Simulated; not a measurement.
# MgTl, r2SCAN0: a self-consistent calculation at fixed positions

Program: an electronic-structure code (development build), plane waves with its own PAW datasets. The cell is a known structure type with other elements put in, then strained and with its atoms displaced. It was generated, and needn't be a real material.

## Input

Lengths are in Å, energies in eV and positions fractional. Keys for the starting density, mixing and convergence are left out.

```yaml
crystal:
  lattice:
    - [3.475827, 0.021915, 0.010481]
    - [0.021915, 3.591934, -0.020941]
    - [0.010481, -0.020941, 3.546396]
  atoms:
    - { symbol: Mg, position: [0.478008, 0.514997, 0.50416] }
    - { symbol: Tl, position: [0.988658, 0.0156, 0.01843] }
kpoints:
  mp_grid: { grid: [3, 3, 3], shift: [0, 0, 0] }
magnetization:
  spin_polarized: false
scf:
  occupations: { method: gaussian, width: 0.2776 }
hamiltonian:
  pseudopotentials: { kind: paw }
  xc: r2scan0
basis:
  ecutwfc: 500
```

## Result

The hybrid ran on the mesh above. Its free energy and density were then corrected to a 5×5×5 mesh, by adding the change that an r2SCAN run showed between the two meshes.

- Free energy: -13382.1694 eV per cell, -6691.0847 eV per atom (its zero depends on the PAW datasets)
- Valence electrons: 23
- k-points at the start of the run: 14
- Spin: not polarised

Electrons near each atom are the smooth valence density's integral over a sphere (radii in Å: Mg 1.40, Tl 1.40). The spheres may overlap, only waves up to 11 Å⁻¹ are summed, and the values aren't ionic charges.

| Atom | Electrons |
|---|---|
| Mg 1 | 8.85 |
| Tl 2 | 11.43 |

Long-wave Fourier components of the smooth valence density, as its integral over the cell times exp(-iG·r), in electrons:

| h k l | d, Å | Re | Im |
|---|---|---|---|
| 0 1 0 | 3.591 | 0.63 | -0.09 |
| 0 0 1 | 3.546 | 0.53 | -0.74 |
| 1 0 0 | 3.476 | 0.60 | -0.46 |
| 0 1 -1 | 2.538 | 12.1 | -0.36 |
| 1 1 0 | 2.513 | 12.0 | 0.15 |
| 0 1 1 | 2.509 | 11.8 | -1.96 |
| 1 0 1 | 2.490 | 11.9 | 0.43 |
| 1 -1 0 | 2.482 | 11.6 | 2.39 |
| 1 0 -1 | 2.475 | 11.6 | 2.06 |
| 1 1 -1 | 2.054 | -1.88 | -0.06 |
| 1 1 1 | 2.047 | -1.92 | -0.68 |
| 1 -1 1 | 2.046 | -1.77 | -0.99 |
| 1 -1 -1 | 2.022 | -1.90 | -0.40 |
| 0 2 0 | 1.796 | 8.25 | -1.60 |

This state isn't known to be the ground state.
